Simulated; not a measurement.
# LuPd2In, PBE: a self-consistent calculation at fixed positions

Program: an electronic-structure code (development build), plane waves with its own PAW datasets. The cell is a known structure type with other elements put in, then strained and with its atoms displaced. It was generated, and needn't be a real material.

## Input

Lengths are in Å, energies in eV and positions fractional. Keys for the starting density, mixing and convergence are left out.

```yaml
crystal:
  lattice:
    - [0.014502, 3.26425, 3.429421]
    - [3.503136, 0.008855, 3.435068]
    - [3.534145, 3.300906, -0.022154]
  atoms:
    - { symbol: Lu, position: [0.451614, 0.542827, 0.442817] }
    - { symbol: Pd, position: [0.208876, 0.289861, 0.223506] }
    - { symbol: Pd, position: [0.663391, 0.684627, 0.748213] }
    - { symbol: In, position: [0.932545, 0.119588, 0.028138] }
kpoints:
  mp_grid: { grid: [5, 5, 5], shift: [0.5, 0.5, 0.0] }
magnetization:
  spin_polarized: false
scf:
  occupations: { method: fermi_dirac, width: 0.0337 }
  lower_state_search: "off"
hamiltonian:
  pseudopotentials: { kind: paw }
  xc: pbe
basis:
  ecutwfc: 420
```

## Result

- Free energy: -34277.4025 eV per cell, -8569.3506 eV per atom (its zero depends on the PAW datasets)
- Energy extrapolated to zero smearing: -34277.3973 eV per cell
- Valence electrons: 74
- k-points at the start of the run: 63
- Spin: not polarised

Electrons near each atom are the smooth valence density's integral over a sphere (radii in Å: Lu 1.40, Pd 1.40, In 1.40). The spheres may overlap, only waves up to 11 Å⁻¹ are summed, and the values aren't ionic charges.

| Atom | Electrons |
|---|---|
| Lu 1 | 22.97 |
| Pd 2 | 17.36 |
| Pd 3 | 17.52 |
| In 4 | 11.82 |

Long-wave Fourier components of the smooth valence density, as its integral over the cell times exp(-iG·r), in electrons:

| h k l | d, Å | Re | Im |
|---|---|---|---|
| 0 0 1 | 3.969 | -7.11 | -8.37 |
| 1 1 1 | 3.934 | -1.01 | -6.18 |
| 0 1 0 | 3.921 | -21.1 | -1.80 |
| 1 0 0 | 3.911 | -13.9 | -3.62 |
| 0 1 1 | 3.511 | -1.21 | -9.46 |
| 1 1 0 | 3.443 | 6.18 | -12.7 |
| 1 0 1 | 3.278 | 0.10 | 1.38 |
| 1 0 -1 | 2.464 | 38.1 | 8.46 |
| 1 2 1 | 2.453 | 28.1 | 4.77 |
| 1 1 2 | 2.412 | 29.6 | 17.3 |
| 0 1 -1 | 2.384 | 34.0 | -12.0 |
| 1 -1 0 | 2.380 | 32.0 | 19.1 |
| 2 1 1 | 2.364 | 25.9 | 22.0 |
| 0 1 2 | 2.112 | -6.92 | -9.60 |

This state isn't known to be the ground state.
